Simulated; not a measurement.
# Au4Mg8, PBE: a self-consistent calculation at fixed positions

Program: an electronic-structure code (development build), plane waves with its own PAW datasets. The cell is a known structure type with other elements put in, at an estimated volume. It was generated, and needn't be a real material.

## Input

Lengths are in Å, energies in eV and positions fractional. Keys for the starting density, mixing and convergence are left out.

```yaml
crystal:
  lattice:
    - [5.989251, 0.0, 0.0]
    - [0.0, 4.446434, 0.0]
    - [0.0, 0.0, 8.473938]
  atoms:
    - { symbol: Au, position: [0.281, 0.25, 0.123] }
    - { symbol: Au, position: [0.219, 0.75, 0.623] }
    - { symbol: Au, position: [0.781, 0.25, 0.377] }
    - { symbol: Au, position: [0.719, 0.75, 0.877] }
    - { symbol: Mg, position: [0.442, 0.25, 0.788] }
    - { symbol: Mg, position: [0.058, 0.75, 0.288] }
    - { symbol: Mg, position: [0.942, 0.25, 0.712] }
    - { symbol: Mg, position: [0.558, 0.75, 0.212] }
    - { symbol: Mg, position: [0.816, 0.25, 0.055] }
    - { symbol: Mg, position: [0.684, 0.75, 0.555] }
    - { symbol: Mg, position: [0.316, 0.25, 0.445] }
    - { symbol: Mg, position: [0.184, 0.75, 0.945] }
kpoints:
  mp_grid: { grid: [3, 4, 2], shift: [0.0, 0.0, 0.5] }
magnetization:
  spin_polarized: false
scf:
  occupations: { method: fermi_dirac }
  lower_state_search: "off"
hamiltonian:
  pseudopotentials: { kind: paw }
  xc: pbe
basis:
  ecutwfc: 420
```

## Result

- Free energy: -67993.7687 eV per cell, -5666.1474 eV per atom (its zero depends on the PAW datasets)
- Energy extrapolated to zero smearing: -67993.7108 eV per cell
- Valence electrons: 156
- k-points at the start of the run: 6
- Spin: not polarised

Electrons near each atom are the smooth valence density's integral over a sphere (radii in Å: Au 1.40, Mg 1.40). The spheres may overlap, only waves up to 11 Å⁻¹ are summed, and the values aren't ionic charges.

| Atom | Electrons |
|---|---|
| Au 1 | 17.92 |
| Au 2 | 17.92 |
| Au 3 | 17.92 |
| Au 4 | 17.92 |
| Mg 5 | 8.99 |
| Mg 6 | 8.99 |
| Mg 7 | 8.99 |
| Mg 8 | 8.99 |
| Mg 9 | 9.06 |
| Mg 10 | 9.06 |
| Mg 11 | 9.06 |
| Mg 12 | 9.06 |

Long-wave Fourier components of the smooth valence density, as its integral over the cell times exp(-iG·r), in electrons:

| h k l | d, Å | Re | Im |
|---|---|---|---|
| 1 0 1 | 4.891 | -3.33 | 0.00 |
| 1 0 -1 | 4.891 | -3.33 | 0.00 |
| 0 0 2 | 4.237 | -2.29 | 0.00 |
| 0 1 1 | 3.937 | -19.7 | 0.00 |
| 0 1 -1 | 3.937 | 19.7 | 0.00 |
| 1 0 2 | 3.459 | -29.0 | 0.00 |
| 1 0 -2 | 3.459 | 29.0 | 0.00 |
| 1 1 1 | 3.290 | -12.6 | 0.00 |
| 1 1 -1 | 3.290 | -12.6 | 0.00 |
| 1 -1 1 | 3.290 | 12.6 | 0.00 |
| 1 -1 -1 | 3.290 | 12.6 | 0.00 |
| 2 0 0 | 2.995 | -41.3 | 0.00 |
| 2 0 1 | 2.824 | 0.77 | 0.00 |
| 2 0 -1 | 2.824 | -0.77 | 0.00 |

This state isn't known to be the ground state.
